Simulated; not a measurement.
# BO4GeLiNa2Te, PBE: a self-consistent calculation at fixed positions

Program: an electronic-structure code (development build), plane waves with its own PAW datasets. The cell is a stack of two films. It was generated, and needn't be a real material.

## Input

Lengths are in Å, energies in eV and positions fractional. Keys for the starting density, mixing and convergence are left out.

```yaml
crystal:
  lattice:
    - [4.92958, -0.000546, 0.017497]
    - [2.370865, -4.292435, 0.082064]
    - [0.030281, -0.149191, 8.959321]
  atoms:
    - { symbol: B, position: [0.094626, 0.780316, 0.203738] }
    - { symbol: O, position: [0.139184, 0.923228, 0.074665] }
    - { symbol: O, position: [0.818952, 0.708504, 0.178056] }
    - { symbol: O, position: [0.378953, 0.466688, 0.237558] }
    - { symbol: O, position: [0.027857, 0.035969, 0.31733] }
    - { symbol: Ge, position: [0.721413, 0.45627, 0.302157] }
    - { symbol: Li, position: [0.452116, 0.08437, 0.12076] }
    - { symbol: Na, position: [0.088273, 0.571481, 0.863351] }
    - { symbol: Na, position: [0.430815, 0.914552, 0.584949] }
    - { symbol: Te, position: [0.739209, 0.238829, 0.721073] }
kpoints:
  mp_grid: { grid: [4, 4, 2], shift: [0.5, 0.5, 0.5] }
magnetization:
  spin_polarized: false
scf:
  occupations: { method: fermi_dirac }
  lower_state_search: "off"
hamiltonian:
  pseudopotentials: { kind: paw }
  xc: pbe
basis:
  ecutwfc: 420
```

## Result

- Free energy: -16881.8153 eV per cell, -1688.1815 eV per atom (its zero depends on the PAW datasets)
- Energy extrapolated to zero smearing: -16881.7513 eV per cell
- Valence electrons: 78
- k-points at the start of the run: 16
- Spin: not polarised

Electrons near each atom are the smooth valence density's integral over a sphere (radii in Å: B 1.15, O 0.95, Ge 1.40, Li 1.40, Na 1.40, Te 1.40). The spheres may overlap, only waves up to 11 Å⁻¹ are summed, and the values aren't ionic charges.

| Atom | Electrons |
|---|---|
| B 1 | 4.63 |
| O 2 | 5.75 |
| O 3 | 5.73 |
| O 4 | 5.83 |
| O 5 | 5.72 |
| Ge 6 | 13.71 |
| Li 7 | 3.07 |
| Na 8 | 8.21 |
| Na 9 | 8.22 |
| Te 10 | 14.10 |

Long-wave Fourier components of the smooth valence density, as its integral over the cell times exp(-iG·r), in electrons:

| h k l | d, Å | Re | Im |
|---|---|---|---|
| 0 0 1 | 8.955 | -0.11 | -10.4 |
| 0 0 2 | 4.478 | -28.3 | -5.29 |
| 1 0 0 | 4.315 | 3.23 | 10.5 |
| 0 1 0 | 4.290 | -4.55 | -2.02 |
| 1 1 0 | 4.234 | 15.4 | -5.42 |
| 0 1 1 | 3.921 | 4.46 | 13.1 |
| 1 0 -1 | 3.903 | 11.0 | -5.67 |
| 1 0 1 | 3.872 | 10.9 | -9.33 |
| 1 1 1 | 3.862 | -11.9 | 9.45 |
| 0 1 -1 | 3.819 | -12.2 | -0.40 |
| 1 1 -1 | 3.793 | 5.21 | 15.1 |
| 0 1 2 | 3.151 | 18.9 | -5.57 |
| 1 0 -2 | 3.123 | 0.01 | -29.4 |
| 1 1 2 | 3.113 | -17.0 | 0.45 |

This state isn't known to be the ground state.
